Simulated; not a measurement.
# TiS2Li, r2SCANh: a self-consistent calculation at fixed positions

Program: an electronic-structure code (development build), plane waves with its own PAW datasets. The cell is strained, with displaced atoms. It was generated, and needn't be a real material.

## Input

Lengths are in Å, energies in eV and positions fractional. Keys for the starting density, mixing and convergence are left out.

```yaml
crystal:
  lattice:
    - [1.774556, 3.026677, -0.003817]
    - [-1.766104, 3.021797, -0.001624]
    - [-0.003923, -0.00562, 6.285017]
  atoms:
    - { symbol: Ti, position: [0.013198, 0.960209, 0.995187], spin: 1.0 }
    - { symbol: S, position: [0.288931, 0.380475, 0.225322] }
    - { symbol: S, position: [0.609106, 0.689171, 0.764328] }
    - { symbol: Li, position: [0.010766, 0.982773, 0.507829] }
kpoints:
  mp_grid: { grid: [6, 6, 3], shift: [0, 0, 0] }
magnetization:
  spin_polarized: true
scf:
  occupations: { method: fermi_dirac }
hamiltonian:
  pseudopotentials: { kind: paw }
  xc: r2scanh
basis:
  ecutwfc: 500
```

## Result

- Free energy: -4526.6819 eV per cell, -1131.6705 eV per atom (its zero depends on the PAW datasets)
- Energy extrapolated to zero smearing: -4526.6802 eV per cell
- Valence electrons: 27
- k-points at the start of the run: 56
- Spin: collinear
- Total spin moment of the cell: about 1.0 μB

Electrons near each atom are the smooth valence density's integral over a sphere (radii in Å: Ti 1.40, S 1.32, Li 1.40). The spheres may overlap, only waves up to 11 Å⁻¹ are summed, and the values aren't ionic charges. The spin moments are the program's own, from other spheres that don't overlap.

| Atom | Electrons | Spin moment, μB |
|---|---|---|
| Ti 1 | 10.98 | 0.73 |
| S 2 | 5.50 | -0.01 |
| S 3 | 5.51 | -0.01 |
| Li 4 | 2.69 | 0.01 |

Long-wave Fourier components of the smooth valence density, as the integral over the cell of the density times exp(-iG·r), in electrons:

| h k l | d, Å | Re | Im |
|---|---|---|---|
| 0 0 1 | 6.285 | 9.09 | 0.48 |
| 0 0 2 | 3.143 | 3.70 | -0.11 |
| 1 0 0 | 3.059 | 6.37 | -1.71 |
| 0 1 0 | 3.052 | 5.91 | 2.75 |
| 1 1 0 | 3.024 | 6.87 | 1.06 |
| 1 0 -1 | 2.753 | 8.29 | 0.27 |
| 1 0 1 | 2.749 | 1.20 | -1.62 |
| 0 1 1 | 2.745 | 0.81 | 2.58 |
| 0 1 -1 | 2.745 | 8.10 | 0.34 |
| 1 1 -1 | 2.727 | 0.56 | 0.47 |
| 1 1 1 | 2.723 | 8.58 | 1.85 |
| 1 0 -2 | 2.194 | 8.55 | -0.25 |
| 1 0 2 | 2.190 | 7.59 | -0.17 |
| 0 1 2 | 2.189 | 7.45 | 1.59 |

This state isn't known to be the ground state. A hybrid can settle in a wrong state on a partly filled d or f shell, so these values are doubtful.
